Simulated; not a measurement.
# Ni2LaSi2, r2SCAN with spin-orbit coupling: a self-consistent calculation at fixed positions

Program: an electronic-structure code (development build), plane waves with its own PAW datasets. The cell is strained, with displaced atoms. It was generated, and needn't be a real material.

## Input

Lengths are in Å, energies in eV and positions fractional. Keys for the starting density, mixing and convergence are left out.

```yaml
crystal:
  lattice:
    - [-0.026869, 4.197023, 0.003799]
    - [4.195694, -0.026869, -0.00229]
    - [2.087119, 2.080587, -4.960269]
  atoms:
    - { symbol: Ni, position: [0.716262, 0.255985, 0.490408] }
    - { symbol: Ni, position: [0.275322, 0.757138, 0.511344] }
    - { symbol: La, position: [0.950254, 0.080533, 0.007002] }
    - { symbol: Si, position: [0.361, 0.351371, 0.288022] }
    - { symbol: Si, position: [0.646591, 0.58475, 0.781799] }
kpoints:
  mp_grid: { grid: [5, 5, 4], shift: [0.5, 0.0, 0.0] }
magnetization:
  noncollinear: true
  spin_orbit: true
scf:
  occupations: { method: fermi_dirac }
hamiltonian:
  pseudopotentials: { kind: paw_fr }
  xc: r2scan
basis:
  ecutwfc: 500
```

## Result

- Free energy: -19218.4863 eV per cell, -3843.6973 eV per atom (its zero depends on the PAW datasets)
- Energy extrapolated to zero smearing: -19218.4230 eV per cell
- Valence electrons: 55
- k-points at the start of the run: 51
- Spin: spinor wavefunctions, with every site's spin moment under 0.01 μB

Electrons near each atom are the smooth valence density's integral over a sphere (radii in Å: Ni 1.38, La 1.40, Si 1.40). The spheres may overlap, only waves up to 11 Å⁻¹ are summed, and the values aren't ionic charges.

| Atom | Electrons |
|---|---|
| Ni 1 | 17.81 |
| Ni 2 | 17.76 |
| La 3 | 8.30 |
| Si 4 | 3.71 |
| Si 5 | 3.48 |

Long-wave Fourier components of the smooth valence density, as its integral over the cell times exp(-iG·r), in electrons:

| h k l | d, Å | Re | Im |
|---|---|---|---|
| 0 0 1 | 4.961 | -25.0 | -0.13 |
| 1 0 0 | 3.868 | -2.48 | 1.73 |
| 0 1 1 | 3.866 | 0.30 | -2.92 |
| 1 0 1 | 3.863 | 10.3 | 2.43 |
| 0 1 0 | 3.863 | 2.36 | -3.41 |
| 1 -1 0 | 2.986 | -22.1 | 0.49 |
| 1 1 1 | 2.948 | -20.4 | -0.48 |
| 1 0 -1 | 2.600 | 6.83 | 1.34 |
| 0 1 2 | 2.599 | 6.87 | -2.08 |
| 0 1 -1 | 2.596 | 5.02 | -1.03 |
| 1 0 2 | 2.595 | -4.29 | 0.15 |
| 1 -1 -1 | 2.561 | 26.4 | 4.00 |
| 1 -1 1 | 2.556 | 26.4 | 3.41 |
| 1 1 0 | 2.535 | 27.1 | -0.90 |

This state isn't known to be the ground state.
